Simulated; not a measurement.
# ILaO4Bi2, r2SCAN: a self-consistent calculation at fixed positions

Program: an electronic-structure code (development build), plane waves with its own PAW datasets. The cell is a known structure type with other elements put in, then strained and with its atoms displaced. It was generated, and needn't be a real material.

## Input

Lengths are in Å, energies in eV and positions fractional. Keys for the starting density, mixing and convergence are left out.

```yaml
crystal:
  lattice:
    - [3.85493, 0.006652, 0.005006]
    - [0.006652, 3.85473, -0.006283]
    - [0.012316, -0.015458, 9.557147]
  atoms:
    - { symbol: I, position: [0.010554, 0.029302, 0.499612] }
    - { symbol: La, position: [0.032975, 0.005597, 0.984705] }
    - { symbol: O, position: [0.500987, 0.014791, 0.843804] }
    - { symbol: O, position: [0.954449, 0.536024, 0.873797] }
    - { symbol: O, position: [0.488536, 0.006187, 0.129419] }
    - { symbol: O, position: [0.958063, 0.502817, 0.129864] }
    - { symbol: Bi, position: [0.441362, 0.490806, 0.727947] }
    - { symbol: Bi, position: [0.486489, 0.483597, 0.281603] }
kpoints:
  mp_grid: { grid: [5, 5, 2], shift: [0.0, 0.0, 0.5] }
magnetization:
  spin_polarized: false
scf:
  occupations: { method: fermi_dirac }
  lower_state_search: "off"
hamiltonian:
  pseudopotentials: { kind: paw }
  xc: r2scan
basis:
  ecutwfc: 500
```

## Result

- Free energy: -40891.6569 eV per cell, -5111.4571 eV per atom (its zero depends on the PAW datasets)
- Energy extrapolated to zero smearing: -40891.6568 eV per cell
- Valence electrons: 82
- k-points at the start of the run: 25
- Spin: not polarised

Electrons near each atom are the smooth valence density's integral over a sphere (radii in Å: I 1.40, La 1.40, O 0.95, Bi 1.40). The spheres may overlap, only waves up to 11 Å⁻¹ are summed, and the values aren't ionic charges.

| Atom | Electrons |
|---|---|
| I 1 | 15.18 |
| La 2 | 8.64 |
| O 3 | 5.77 |
| O 4 | 5.76 |
| O 5 | 5.67 |
| O 6 | 5.65 |
| Bi 7 | 12.69 |
| Bi 8 | 12.57 |

Long-wave Fourier components of the smooth valence density, as the integral over the cell of the density times exp(-iG·r), in electrons:

| h k l | d, Å | Re | Im |
|---|---|---|---|
| 0 0 1 | 9.557 | 4.65 | 1.50 |
| 0 0 2 | 4.779 | -3.18 | 2.17 |
| 1 0 0 | 3.855 | -1.20 | -3.87 |
| 0 1 0 | 3.855 | -1.39 | -3.42 |
| 0 1 -1 | 3.579 | -2.63 | 1.56 |
| 1 0 1 | 3.578 | -0.51 | 2.29 |
| 1 0 -1 | 3.572 | -5.02 | 1.65 |
| 0 1 1 | 3.571 | -4.39 | 3.69 |
| 0 0 3 | 3.186 | -13.6 | -1.42 |
| 0 1 -2 | 3.005 | 27.6 | -0.46 |
| 1 0 2 | 3.004 | 29.2 | 1.85 |
| 1 0 -2 | 2.997 | 30.7 | 1.58 |
| 0 1 2 | 2.995 | 26.5 | -1.01 |
| 1 1 0 | 2.731 | 8.88 | 0.09 |

This state isn't known to be the ground state.
